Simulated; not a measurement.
# GdSi2Ag2, PBE: a self-consistent calculation at fixed positions

Program: an electronic-structure code (development build), plane waves with its own PAW datasets. The cell is disordered. It was generated, and needn't be a real material.

## Input

Lengths are in Å, energies in eV and positions fractional. Keys for the starting density, mixing and convergence are left out.

```yaml
crystal:
  lattice:
    - [5.832437, -0.384205, -0.255497]
    - [0.224891, 3.309059, 0.233473]
    - [-0.349358, 0.312788, 5.012798]
  atoms:
    - { symbol: Gd, position: [0.028212, 0.473434, 0.719437] }
    - { symbol: Si, position: [0.271266, 0.633762, 0.210487] }
    - { symbol: Si, position: [0.3957, 0.075947, 0.512084] }
    - { symbol: Ag, position: [0.543228, 0.507914, 0.86711] }
    - { symbol: Ag, position: [0.855811, 0.069764, 0.230724] }
kpoints:
  mp_grid: { grid: [3, 6, 4], shift: [0.5, 0.5, 0.0] }
magnetization:
  spin_polarized: false
scf:
  occupations: { method: fermi_dirac }
  lower_state_search: "off"
hamiltonian:
  pseudopotentials: { kind: paw }
  xc: pbe
basis:
  ecutwfc: 420
```

## Result

- Free energy: -25777.1795 eV per cell, -5155.4359 eV per atom (its zero depends on the PAW datasets)
- Energy extrapolated to zero smearing: -25776.7571 eV per cell
- Valence electrons: 64
- k-points at the start of the run: 36
- Spin: not polarised

Electrons near each atom are the smooth valence density's integral over a sphere (radii in Å: Gd 1.40, Si 1.40, Ag 1.40). The spheres may overlap, only waves up to 11 Å⁻¹ are summed, and the values aren't ionic charges.

| Atom | Electrons |
|---|---|
| Gd 1 | 15.99 |
| Si 2 | 3.51 |
| Si 3 | 3.59 |
| Ag 4 | 18.24 |
| Ag 5 | 18.06 |

Long-wave Fourier components of the smooth valence density, as its integral over the cell times exp(-iG·r), in electrons:

| h k l | d, Å | Re | Im |
|---|---|---|---|
| 1 0 0 | 5.810 | 6.43 | 10.5 |
| 0 0 1 | 4.959 | 8.14 | 7.69 |
| 1 0 -1 | 4.012 | -18.6 | 12.5 |
| 1 0 1 | 3.570 | -0.22 | -2.05 |
| 0 1 0 | 3.298 | -12.2 | -6.53 |
| 0 1 1 | 2.924 | -9.31 | -28.8 |
| 2 0 0 | 2.905 | 16.4 | 3.20 |
| 1 1 0 | 2.885 | 12.2 | 2.16 |
| 1 -1 0 | 2.851 | 4.05 | 12.4 |
| 1 -1 -1 | 2.673 | -0.77 | 2.42 |
| 2 0 -1 | 2.646 | -14.5 | -21.7 |
| 0 1 -1 | 2.597 | -2.06 | 27.4 |
| 1 1 1 | 2.554 | 18.3 | -12.9 |
| 0 0 2 | 2.480 | -19.5 | 4.58 |

This state isn't known to be the ground state.
